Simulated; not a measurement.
# Fe2Ti2O6, PBE +U: a self-consistent calculation at fixed positions

Program: an electronic-structure code (development build), plane waves with its own PAW datasets. The cell matches entry 9000910 of the Crystallography Open Database, at 0.979 times its volume per atom.

## Input

Lengths are in Å, energies in eV and positions fractional. Keys for the starting density, mixing and convergence are left out.

```yaml
crystal:
  lattice:
    - [2.55232619, 1.47358959, 4.70796254]
    - [-2.55232619, 1.47358959, 4.70796254]
    - [0.0, -2.94716924, 4.70796254]
  atoms:
    - { symbol: Fe, position: [0.35732, 0.35732, 0.35732] }
    - { symbol: Fe, position: [0.64268, 0.64268, 0.64268] }
    - { symbol: Ti, position: [0.14748, 0.14748, 0.14748] }
    - { symbol: Ti, position: [0.85252, 0.85252, 0.85252] }
    - { symbol: O, position: [0.56342, 0.95099, 0.21984] }
    - { symbol: O, position: [0.21984, 0.56342, 0.95099] }
    - { symbol: O, position: [0.95099, 0.21984, 0.56342] }
    - { symbol: O, position: [0.43658, 0.04901, 0.78016] }
    - { symbol: O, position: [0.78016, 0.43658, 0.04901] }
    - { symbol: O, position: [0.04901, 0.78016, 0.43658] }
kpoints:
  mp_grid: { grid: [4, 4, 4], shift: [0.5, 0.5, 0.5] }
magnetization:
  spin_polarized: true
scf:
  occupations: { method: gaussian, width: 0.041 }
hamiltonian:
  pseudopotentials: { kind: paw }
  xc: pbe
  hubbard:
    projectors: all-electron-ortho-atomic
    sites: [{ species: Ti, l: d, u_eff: 4.4 }]
basis:
  ecutwfc: 420
```

## Result

- Free energy: -17364.4187 eV per cell, -1736.4419 eV per atom (its zero depends on the PAW datasets)
- Energy extrapolated to zero smearing: -17364.4145 eV per cell
- Valence electrons: 92
- k-points at the start of the run: 12
- Spin: collinear
- Total spin moment of the cell: about 8.0 μB

Electrons near each atom are the smooth valence density's integral over a sphere (radii in Å: Fe 1.40, Ti 1.40, O 0.95). The spheres may overlap, only waves up to 11 Å⁻¹ are summed, and the values aren't ionic charges. The spin moments are the program's own, from other spheres that don't overlap.

| Atom | Electrons | Spin moment, μB |
|---|---|---|
| Fe 1 | 15.39 | 3.36 |
| Fe 2 | 15.39 | 3.36 |
| Ti 3 | 11.95 | 0.04 |
| Ti 4 | 11.95 | 0.04 |
| O 5 | 5.77 | 0.09 |
| O 6 | 5.77 | 0.09 |
| O 7 | 5.77 | 0.09 |
| O 8 | 5.77 | 0.09 |
| O 9 | 5.77 | 0.09 |
| O 10 | 5.77 | 0.09 |

Long-wave Fourier components of the smooth valence density, as its integral over the cell times exp(-iG·r), in electrons:

| h k l | d, Å | Re | Im |
|---|---|---|---|
| 1 1 1 | 4.708 | 3.82 | 0.00 |
| 0 1 0 | 4.219 | -3.47 | 0.00 |
| 1 0 0 | 4.219 | -3.47 | 0.00 |
| 0 0 1 | 4.219 | -3.47 | 0.00 |
| 0 1 1 | 3.747 | -13.3 | 0.00 |
| 1 0 1 | 3.747 | -13.3 | 0.00 |
| 1 1 0 | 3.747 | -13.3 | 0.00 |
| 1 2 1 | 2.759 | -28.4 | 0.00 |
| 1 1 2 | 2.759 | -28.4 | 0.00 |
| 2 1 1 | 2.759 | -28.4 | 0.00 |
| 1 -1 0 | 2.552 | 21.5 | 0.00 |
| 0 1 -1 | 2.552 | 21.5 | 0.00 |
| 1 0 -1 | 2.552 | 21.5 | 0.00 |
| 1 2 2 | 2.380 | 2.33 | 0.00 |

This state isn't known to be the ground state.
